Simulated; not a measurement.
# TmAg2In, PBE: a self-consistent calculation at fixed positions

Program: an electronic-structure code (development build), plane waves with its own PAW datasets. The cell is a crystal's, with a point defect. It was generated, and needn't be a real material.

## Input

Lengths are in Å, energies in eV and positions fractional. Keys for the starting density, mixing and convergence are left out.

```yaml
crystal:
  lattice:
    - [0.003014, 3.20166, 3.506476]
    - [3.481559, -0.055281, 3.564771]
    - [3.525182, 3.303579, -0.098905]
  atoms:
    - { symbol: Tm, position: [0.503428, 0.541897, 0.498014] }
    - { symbol: Ag, position: [0.248155, 0.23697, 0.275856] }
    - { symbol: In, position: [0.735831, 0.76144, 0.776798] }
    - { symbol: Ag, position: [0.98152, 0.022012, 0.993952] }
kpoints:
  mp_grid: { grid: [5, 5, 5], shift: [0.5, 0.5, 0.0] }
magnetization:
  spin_polarized: false
scf:
  occupations: { method: fermi_dirac }
  lower_state_search: "off"
hamiltonian:
  pseudopotentials: { kind: paw }
  xc: pbe
basis:
  ecutwfc: 420
```

## Result

- Free energy: -33691.0125 eV per cell, -8422.7531 eV per atom (its zero depends on the PAW datasets)
- Energy extrapolated to zero smearing: -33690.8086 eV per cell
- Valence electrons: 74
- k-points at the start of the run: 63
- Spin: not polarised

Electrons near each atom are the smooth valence density's integral over a sphere (radii in Å: Tm 1.40, Ag 1.40, In 1.40). The spheres may overlap, only waves up to 11 Å⁻¹ are summed, and the values aren't ionic charges.

| Atom | Electrons |
|---|---|
| Tm 1 | 20.99 |
| Ag 2 | 18.11 |
| In 3 | 11.58 |
| Ag 4 | 18.07 |

Long-wave Fourier components of the smooth valence density, as the integral over the cell of the density times exp(-iG·r), in electrons:

| h k l | d, Å | Re | Im |
|---|---|---|---|
| 0 0 1 | 4.076 | -4.06 | -5.22 |
| 0 1 0 | 4.009 | -0.79 | -2.91 |
| 1 1 1 | 3.924 | -2.85 | 10.7 |
| 1 0 0 | 3.915 | -3.90 | -3.50 |
| 1 1 0 | 3.582 | 7.95 | -6.67 |
| 0 1 1 | 3.502 | 8.22 | -2.50 |
| 1 0 1 | 3.277 | 8.41 | 4.58 |
| 1 0 -1 | 2.518 | 41.7 | 3.86 |
| 1 2 1 | 2.490 | 39.5 | -9.67 |
| 0 1 -1 | 2.475 | 40.5 | -2.48 |
| 1 1 2 | 2.409 | 39.4 | -7.21 |
| 1 -1 0 | 2.377 | 39.1 | 6.04 |
| 2 1 1 | 2.365 | 39.0 | -3.51 |
| 1 1 -1 | 2.175 | -1.44 | -0.63 |

This state isn't known to be the ground state. Spin polarisation was switched off, and a magnetic state may lie much lower.
